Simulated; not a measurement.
# OH2, r2SCAN: a self-consistent calculation at fixed positions

Program: an electronic-structure code (development build), plane waves with its own PAW datasets. The system is an isolated atom, molecule or cluster in a periodic box.

## Input

Lengths are in Å, energies in eV and positions fractional. Keys for the starting density, mixing and convergence are left out.

```yaml
crystal:
  lattice:
    - [12.432186, 0.0, 0.0]
    - [0.0, 13.446519, 0.0]
    - [0.0, 0.0, 12.120617]
  atoms:
    - { symbol: O, position: [0.523071273, 0.502765078, 0.489188519] }
    - { symbol: H, position: [0.476928727, 0.440951808, 0.506884913] }
    - { symbol: H, position: [0.494209572, 0.559048192, 0.510811481] }
kpoints:
  mp_grid: { grid: [1, 1, 1], shift: [0.0, 0.0, 0.0] }
magnetization:
  spin_polarized: false
scf:
  occupations: { method: fermi_dirac }
  lower_state_search: "off"
hamiltonian:
  pseudopotentials: { kind: paw }
  xc: r2scan
basis:
  ecutwfc: 500
```

## Result

- Free energy: -599.9793 eV per cell, -199.9931 eV per atom (its zero depends on the PAW datasets)
- Energy extrapolated to zero smearing: -599.9793 eV per cell
- Valence electrons: 8
- k-points at the start of the run: 1
- Spin: not polarised

Electrons near each atom are the smooth valence density's integral over a sphere (radii in Å: O 0.95, H 0.66). The spheres may overlap, only waves up to 11 Å⁻¹ are summed, and the values aren't ionic charges.

| Atom | Electrons |
|---|---|
| O 1 | 6.01 |
| H 2 | 0.89 |
| H 3 | 1.32 |

Long-wave Fourier components of the smooth valence density, as its integral over the cell times exp(-iG·r), in electrons:

| h k l | d, Å | Re | Im |
|---|---|---|---|
| 0 1 0 | 13.447 | -7.78 | 0.11 |
| 1 0 0 | 12.432 | -7.74 | 0.82 |
| 0 0 1 | 12.121 | -7.78 | -0.37 |
| 1 1 0 | 9.128 | 7.48 | -0.92 |
| 1 -1 0 | 9.128 | 7.55 | -0.71 |
| 0 1 1 | 9.003 | 7.56 | 0.26 |
| 0 1 -1 | 9.003 | 7.55 | -0.47 |
| 1 0 1 | 8.679 | 7.58 | -0.44 |
| 1 0 -1 | 8.679 | 7.46 | -1.16 |
| 1 1 1 | 7.292 | -7.34 | 0.54 |
| 1 1 -1 | 7.292 | -7.22 | 1.25 |
| 1 -1 1 | 7.292 | -7.40 | 0.33 |
| 1 -1 -1 | 7.292 | -7.29 | 1.04 |
| 0 2 0 | 6.723 | 7.14 | -0.21 |

This state isn't known to be the ground state.
